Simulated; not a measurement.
# Sb4Ce2, a composed functional: a self-consistent calculation at fixed positions

Program: an electronic-structure code (development build), plane waves with its own PAW datasets. The cell is a known structure type with other elements put in, at an estimated volume. It was generated, and needn't be a real material.

## Input

Lengths are in Å, energies in eV and positions fractional. Keys for the starting density, mixing and convergence are left out.

```yaml
crystal:
  lattice:
    - [0.0, 4.443991, 4.443991]
    - [4.443991, 0.0, 4.443991]
    - [4.443991, 4.443991, 0.0]
  atoms:
    - { symbol: Sb, position: [0.625, 0.625, 0.625] }
    - { symbol: Sb, position: [0.125, 0.625, 0.625] }
    - { symbol: Sb, position: [0.625, 0.625, 0.125] }
    - { symbol: Sb, position: [0.625, 0.125, 0.625] }
    - { symbol: Ce, position: [0.0, 0.0, 0.0] }
    - { symbol: Ce, position: [0.25, 0.25, 0.25] }
kpoints:
  mp_grid: { grid: [2, 2, 2], shift: [0, 0, 0] }
magnetization:
  spin_polarized: false
scf:
  occupations: { method: cold, width: 0.063 }
hamiltonian:
  pseudopotentials: { kind: paw }
  xc: { preset: r2scan0, exx: 0.315 }
basis:
  ecutwfc: 500
```

## Result

The hybrid ran on the mesh above. Its free energy and density were then corrected to a 4×4×4 mesh, by adding the change that an r2SCAN run showed between the two meshes.

- Free energy: -39172.6040 eV per cell, -6528.7673 eV per atom (its zero depends on the PAW datasets)
- Valence electrons: 84
- Spin: not polarised

Electrons near each atom are the smooth valence density's integral over a sphere (radii in Å: Sb 1.40, Ce 1.40). The spheres may overlap, only waves up to 11 Å⁻¹ are summed, and the values aren't ionic charges.

| Atom | Electrons |
|---|---|
| Sb 1 | 13.09 |
| Sb 2 | 13.09 |
| Sb 3 | 13.09 |
| Sb 4 | 13.10 |
| Ce 5 | 9.19 |
| Ce 6 | 9.19 |

Long-wave Fourier components of the smooth valence density, as its integral over the cell times exp(-iG·r), in electrons:

| h k l | d, Å | Re | Im |
|---|---|---|---|
| 0 0 1 | 5.131 | -9.03 | 9.03 |
| 0 1 0 | 5.131 | -9.09 | 9.09 |
| 1 0 0 | 5.131 | -9.03 | 9.03 |
| 1 1 1 | 5.131 | -9.03 | -9.03 |
| 0 1 1 | 4.444 | 0.00 | 0.09 |
| 1 0 1 | 4.444 | 0.00 | -0.09 |
| 1 1 0 | 4.444 | 0.00 | 0.09 |
| 0 1 -1 | 3.142 | 9.41 | 0.00 |
| 1 0 -1 | 3.142 | 9.51 | 0.00 |
| 1 1 2 | 3.142 | 9.51 | 0.00 |
| 1 2 1 | 3.142 | 9.41 | 0.00 |
| 1 -1 0 | 3.142 | 9.41 | 0.00 |
| 2 1 1 | 3.142 | 9.51 | 0.00 |
| 0 1 2 | 2.680 | 15.1 | 15.1 |

This state isn't known to be the ground state.
